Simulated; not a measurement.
# Te6Mo6Ag, a composed functional: a self-consistent calculation at fixed positions

Program: an electronic-structure code (development build), plane waves with its own PAW datasets. The cell is strained, with displaced atoms. It was generated, and needn't be a real material.

## Input

Lengths are in Å, energies in eV and positions fractional. Keys for the starting density, mixing and convergence are left out.

```yaml
crystal:
  lattice:
    - [0.001796, 4.471711, -0.023548]
    - [8.458741, -2.232438, 0.051094]
    - [4.221335, 0.042826, -7.649464]
  atoms:
    - { symbol: Te, position: [0.8633, 0.764711, 0.63967] }
    - { symbol: Te, position: [0.113098, 0.228241, 0.355508] }
    - { symbol: Mo, position: [0.694542, 0.42918, 0.696635] }
    - { symbol: Mo, position: [0.269538, 0.564452, 0.314819] }
    - { symbol: Ag, position: [0.001501, 0.992203, 0.005317] }
    - { symbol: Mo, position: [0.861805, 0.707426, 0.370778] }
    - { symbol: Mo, position: [0.170868, 0.30314, 0.640561] }
    - { symbol: Te, position: [0.816376, 0.629094, 0.105406] }
    - { symbol: Te, position: [0.173917, 0.34262, 0.907796] }
    - { symbol: Te, position: [0.546955, 0.076924, 0.758044] }
    - { symbol: Te, position: [0.48788, 0.92861, 0.247905] }
    - { symbol: Mo, position: [0.703461, 0.369967, 0.43297] }
    - { symbol: Mo, position: [0.343496, 0.63519, 0.565052] }
kpoints:
  mp_grid: { grid: [4, 3, 3], shift: [0.5, 0.5, 0.0] }
magnetization:
  spin_polarized: false
scf:
  occupations: { method: fermi_dirac, width: 0.0631 }
  lower_state_search: "off"
hamiltonian:
  pseudopotentials: { kind: paw }
  xc:
    exchange: { pbe: { weight: 1.0, kappa: 0.526, mu: 0.1089 } }
    correlation: pbe
basis:
  ecutwfc: 420
```

## Result

- Free energy: -78014.8141 eV per cell, -6001.1395 eV per atom (its zero depends on the PAW datasets)
- Energy extrapolated to zero smearing: -78014.7799 eV per cell
- Valence electrons: 199
- k-points at the start of the run: 18
- Spin: not polarised

Electrons near each atom are the smooth valence density's integral over a sphere (radii in Å: Te 1.40, Mo 1.40, Ag 1.40). The spheres may overlap, only waves up to 11 Å⁻¹ are summed, and the values aren't ionic charges.

| Atom | Electrons |
|---|---|
| Te 1 | 14.38 |
| Te 2 | 14.24 |
| Mo 3 | 13.21 |
| Mo 4 | 13.14 |
| Ag 5 | 18.18 |
| Mo 6 | 13.16 |
| Mo 7 | 13.24 |
| Te 8 | 14.32 |
| Te 9 | 14.38 |
| Te 10 | 14.26 |
| Te 11 | 14.26 |
| Mo 12 | 13.12 |
| Mo 13 | 13.21 |

Long-wave Fourier components of the smooth valence density, as its integral over the cell times exp(-iG·r), in electrons:

| h k l | d, Å | Re | Im |
|---|---|---|---|
| 0 0 1 | 7.669 | -25.1 | -1.07 |
| 0 1 0 | 7.426 | -18.5 | -1.04 |
| 0 1 1 | 7.389 | 54.3 | -3.14 |
| 0 1 -1 | 4.387 | 6.39 | -2.17 |
| 0 1 2 | 4.364 | 21.5 | 3.71 |
| 1 -1 0 | 4.287 | 22.7 | 1.35 |
| 1 0 0 | 4.277 | 17.3 | 3.56 |
| 0 2 1 | 4.230 | 20.3 | -2.46 |
| 1 0 1 | 3.995 | 10.7 | -6.31 |
| 1 -1 -1 | 3.964 | 6.54 | -5.25 |
| 0 0 2 | 3.834 | -8.62 | 0.45 |
| 0 2 0 | 3.713 | -3.52 | 0.70 |
| 0 2 2 | 3.695 | -11.8 | -1.52 |
| 1 -1 1 | 3.553 | 14.9 | 1.49 |

This state isn't known to be the ground state.
